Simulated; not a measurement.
# Mn2F4, ωPBEh: a self-consistent calculation at fixed positions

Program: an electronic-structure code (development build), plane waves with its own PAW datasets. The cell is a known structure type with other elements put in, at an estimated volume. It was generated, and needn't be a real material.

## Input

Lengths are in Å, energies in eV and positions fractional. Keys for the starting density, mixing and convergence are left out.

```yaml
crystal:
  lattice:
    - [4.524746, 0.0, 0.0]
    - [0.0, 4.524746, 0.0]
    - [0.0, 0.0, 2.987135]
  atoms:
    - { symbol: Mn, position: [0.0, 0.0, 0.0], spin: 4.5 }
    - { symbol: Mn, position: [0.5, 0.5, 0.5], spin: -4.5 }
    - { symbol: F, position: [0.303, 0.303, 0.0] }
    - { symbol: F, position: [0.197, 0.803, 0.5] }
    - { symbol: F, position: [0.697, 0.697, 0.0] }
    - { symbol: F, position: [0.803, 0.197, 0.5] }
kpoints:
  mp_grid: { grid: [4, 4, 6], shift: [0, 0, 0] }
magnetization:
  spin_polarized: true
scf:
  occupations: { method: fermi_dirac }
hamiltonian:
  pseudopotentials: { kind: paw }
  xc: wpbeh
basis:
  ecutwfc: 420
```

## Result

- Free energy: -11035.4982 eV per cell, -1839.2497 eV per atom (its zero depends on the PAW datasets)
- Energy extrapolated to zero smearing: -11035.4982 eV per cell
- Valence electrons: 58
- k-points at the start of the run: 28
- Spin: collinear
- Total spin moment of the cell: about 0.0 μB

Electrons near each atom are the smooth valence density's integral over a sphere (radii in Å: Mn 1.40, F 0.96). The spheres may overlap, only waves up to 11 Å⁻¹ are summed, and the values aren't ionic charges. The spin moments are the program's own, from other spheres that don't overlap.

| Atom | Electrons | Spin moment, μB |
|---|---|---|
| Mn 1 | 15.15 | 4.03 |
| Mn 2 | 15.15 | -4.03 |
| F 3 | 6.88 | -0.04 |
| F 4 | 6.88 | 0.04 |
| F 5 | 6.88 | -0.04 |
| F 6 | 6.88 | 0.04 |

Long-wave Fourier components of the smooth valence density, as its integral over the cell times exp(-iG·r), in electrons:

| h k l | d, Å | Re | Im |
|---|---|---|---|
| 1 1 0 | 3.200 | 23.9 | 0.00 |
| 1 -1 0 | 3.200 | 23.9 | 0.00 |
| 0 1 1 | 2.493 | 12.0 | 0.00 |
| 0 1 -1 | 2.493 | 12.0 | 0.00 |
| 1 0 1 | 2.493 | 12.0 | 0.00 |
| 1 0 -1 | 2.493 | 12.0 | 0.00 |
| 0 2 0 | 2.262 | 2.90 | 0.00 |
| 2 0 0 | 2.262 | 2.90 | 0.00 |
| 1 1 1 | 2.183 | -15.8 | 0.00 |
| 1 1 -1 | 2.183 | -15.8 | 0.00 |
| 1 -1 1 | 2.183 | 15.8 | 0.00 |
| 1 -1 -1 | 2.183 | 15.8 | 0.00 |
| 1 2 0 | 2.023 | 9.56 | 0.00 |
| 1 -2 0 | 2.023 | -9.56 | 0.00 |

This state isn't known to be the ground state.
